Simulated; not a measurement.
# Be6FeOs, PBE: a self-consistent calculation at fixed positions

Program: an electronic-structure code (development build), plane waves with its own PAW datasets. The cell is a known structure type with other elements put in, then strained and with its atoms displaced. It was generated, and needn't be a real material.

## Input

Lengths are in Å, energies in eV and positions fractional. Keys for the starting density, mixing and convergence are left out.

```yaml
crystal:
  lattice:
    - [4.763528, 0.024002, 0.032785]
    - [-2.360978, 4.109917, -0.023196]
    - [-2.345673, 1.354984, 4.279595]
  atoms:
    - { symbol: Be, position: [0.432585, 0.002272, 0.247732] }
    - { symbol: Be, position: [0.019732, 0.207126, 0.242096] }
    - { symbol: Be, position: [0.801393, 0.571036, 0.235914] }
    - { symbol: Be, position: [0.572354, 0.006194, 0.756795] }
    - { symbol: Be, position: [0.992999, 0.82782, 0.746526] }
    - { symbol: Be, position: [0.189699, 0.421133, 0.746832] }
    - { symbol: Fe, position: [0.503189, 0.494677, 0.495172] }
    - { symbol: Os, position: [0.997272, 0.999711, 0.002864] }
kpoints:
  mp_grid: { grid: [5, 5, 4], shift: [0.0, 0.5, 0.0] }
magnetization:
  spin_polarized: false
scf:
  occupations: { method: fermi_dirac }
  lower_state_search: "off"
hamiltonian:
  pseudopotentials: { kind: paw }
  xc: pbe
basis:
  ecutwfc: 420
```

## Result

- Free energy: -16409.0434 eV per cell, -2051.1304 eV per atom (its zero depends on the PAW datasets)
- Energy extrapolated to zero smearing: -16408.9603 eV per cell
- Valence electrons: 44
- k-points at the start of the run: 51
- Spin: not polarised

Electrons near each atom are the smooth valence density's integral over a sphere (radii in Å: Be 1.31, Fe 1.40, Os 1.40). The spheres may overlap, only waves up to 11 Å⁻¹ are summed, and the values aren't ionic charges.

| Atom | Electrons |
|---|---|
| Be 1 | 2.82 |
| Be 2 | 3.09 |
| Be 3 | 3.08 |
| Be 4 | 2.99 |
| Be 5 | 3.07 |
| Be 6 | 2.93 |
| Fe 7 | 15.86 |
| Os 8 | 16.42 |

Long-wave Fourier components of the smooth valence density, as its integral over the cell times exp(-iG·r), in electrons:

| h k l | d, Å | Re | Im |
|---|---|---|---|
| 0 0 1 | 4.298 | -1.15 | -0.63 |
| 1 0 0 | 3.955 | -0.60 | 0.44 |
| 0 1 0 | 3.930 | -0.54 | -0.62 |
| 1 -1 -1 | 3.897 | -0.49 | 1.33 |
| 1 -1 0 | 3.485 | 22.6 | -0.47 |
| 1 0 -1 | 3.469 | 22.4 | -0.23 |
| 0 1 1 | 3.467 | 22.3 | 0.83 |
| 1 0 1 | 2.557 | 18.2 | 0.18 |
| 0 1 -1 | 2.543 | 18.1 | 0.07 |
| 1 -1 -2 | 2.519 | 17.8 | -0.77 |
| 1 1 0 | 2.391 | 16.1 | 0.24 |
| 2 -1 -1 | 2.381 | 16.0 | -0.66 |
| 1 -2 -1 | 2.370 | 16.0 | -0.97 |
| 1 -1 1 | 2.197 | -3.24 | 0.23 |

This state isn't known to be the ground state.
